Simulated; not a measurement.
# Cu2S2Br2, r2SCAN: a self-consistent calculation at fixed positions

Program: an electronic-structure code (development build), plane waves with its own PAW datasets. The cell is a known structure type with other elements put in, at an estimated volume. It was generated, and needn't be a real material.

## Input

Lengths are in Å, energies in eV and positions fractional. Keys for the starting density, mixing and convergence are left out.

```yaml
crystal:
  lattice:
    - [4.12528047, 0.0, 0.0]
    - [0.0, 3.51809644, 0.0]
    - [0.0, 0.0, 8.75269533]
  atoms:
    - { symbol: Cu, position: [0.0, 0.5, 0.08] }
    - { symbol: Cu, position: [0.5, 0.0, 0.92] }
    - { symbol: S, position: [0.0, 0.0, 0.95] }
    - { symbol: S, position: [0.5, 0.5, 0.05] }
    - { symbol: Br, position: [0.0, 0.0, 0.33] }
    - { symbol: Br, position: [0.5, 0.5, 0.67] }
kpoints:
  mp_grid: { grid: [4, 5, 2], shift: [0.0, 0.0, 0.5] }
magnetization:
  spin_polarized: false
scf:
  occupations: { method: fermi_dirac }
  lower_state_search: "off"
hamiltonian:
  pseudopotentials: { kind: paw }
  xc: r2scan
basis:
  ecutwfc: 500
```

## Result

- Free energy: -20657.7792 eV per cell, -3442.9632 eV per atom (its zero depends on the PAW datasets)
- Energy extrapolated to zero smearing: -20657.6805 eV per cell
- Valence electrons: 64
- k-points at the start of the run: 9
- Spin: not polarised

Electrons near each atom are the smooth valence density's integral over a sphere (radii in Å: Cu 1.40, S 1.32, Br 1.40). The spheres may overlap, only waves up to 11 Å⁻¹ are summed, and the values aren't ionic charges.

| Atom | Electrons |
|---|---|
| Cu 1 | 19.61 |
| Cu 2 | 19.61 |
| S 3 | 5.96 |
| S 4 | 5.96 |
| Br 5 | 5.93 |
| Br 6 | 5.93 |

Long-wave Fourier components of the smooth valence density, as its integral over the cell times exp(-iG·r), in electrons:

| h k l | d, Å | Re | Im |
|---|---|---|---|
| 0 0 1 | 8.753 | 36.1 | 0.00 |
| 0 0 2 | 4.376 | 19.2 | 0.00 |
| 1 0 1 | 3.732 | 0.00 | -19.8 |
| 1 0 -1 | 3.732 | 0.00 | 19.8 |
| 0 1 1 | 3.264 | 0.00 | 10.4 |
| 0 1 -1 | 3.264 | 0.00 | -10.4 |
| 1 0 2 | 3.002 | 0.00 | -16.8 |
| 1 0 -2 | 3.002 | 0.00 | 16.8 |
| 0 0 3 | 2.918 | 10.3 | 0.00 |
| 0 1 2 | 2.742 | 0.00 | 30.0 |
| 0 1 -2 | 2.742 | 0.00 | -30.0 |
| 1 1 0 | 2.677 | -18.7 | 0.00 |
| 1 -1 0 | 2.677 | -18.7 | 0.00 |
| 1 1 1 | 2.560 | -21.7 | 0.00 |

This state isn't known to be the ground state.
